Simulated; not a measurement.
# TaBr2Na, PBEsol: a self-consistent calculation at fixed positions

Program: an electronic-structure code (development build), plane waves with its own PAW datasets. The cell is a known structure type with other elements put in, at an estimated volume. It was generated, and needn't be a real material.

## Input

Lengths are in Å, energies in eV and positions fractional. Keys for the starting density, mixing and convergence are left out.

```yaml
crystal:
  lattice:
    - [1.810138, 3.135249, 0.0]
    - [-1.810138, 3.135249, 0.0]
    - [0.0, -2.090163, 7.581014]
  atoms:
    - { symbol: Ta, position: [0.0, 0.0, 0.0] }
    - { symbol: Br, position: [0.61, 0.61, 0.83] }
    - { symbol: Na, position: [0.83, 0.83, 0.49] }
    - { symbol: Br, position: [0.4, 0.4, 0.2] }
kpoints:
  mp_grid: { grid: [6, 6, 3], shift: [0.0, 0.0, 0.5] }
magnetization:
  spin_polarized: false
scf:
  occupations: { method: fermi_dirac }
  lower_state_search: "off"
hamiltonian:
  pseudopotentials: { kind: paw }
  xc: pbesol
basis:
  ecutwfc: 420
```

## Result

- Free energy: -16754.9812 eV per cell, -4188.7453 eV per atom (its zero depends on the PAW datasets)
- Energy extrapolated to zero smearing: -16754.9300 eV per cell
- Valence electrons: 36
- k-points at the start of the run: 34
- Spin: not polarised

Electrons near each atom are the smooth valence density's integral over a sphere (radii in Å: Ta 1.40, Br 1.40, Na 1.40). The spheres may overlap, only waves up to 11 Å⁻¹ are summed, and the values aren't ionic charges.

| Atom | Electrons |
|---|---|
| Ta 1 | 11.61 |
| Br 2 | 6.50 |
| Na 3 | 8.27 |
| Br 4 | 6.35 |

Long-wave Fourier components of the smooth valence density, as its integral over the cell times exp(-iG·r), in electrons:

| h k l | d, Å | Re | Im |
|---|---|---|---|
| 0 0 1 | 7.581 | 7.95 | -0.97 |
| 0 0 2 | 3.791 | 10.2 | 1.95 |
| 0 1 0 | 3.106 | 5.42 | 6.03 |
| 1 1 -1 | 3.106 | 5.42 | -6.03 |
| 1 0 0 | 3.106 | 5.42 | 6.03 |
| 0 1 -1 | 3.022 | 4.60 | -5.54 |
| 1 1 0 | 3.022 | 4.60 | 5.54 |
| 1 0 -1 | 3.022 | 4.60 | -5.54 |
| 0 1 1 | 2.745 | -0.85 | -5.24 |
| 1 0 1 | 2.745 | -0.85 | -5.24 |
| 1 1 -2 | 2.745 | -0.85 | 5.24 |
| 1 1 1 | 2.581 | 13.0 | -5.62 |
| 0 1 -2 | 2.581 | 13.0 | 5.62 |
| 1 0 -2 | 2.581 | 13.0 | 5.62 |

This state isn't known to be the ground state.
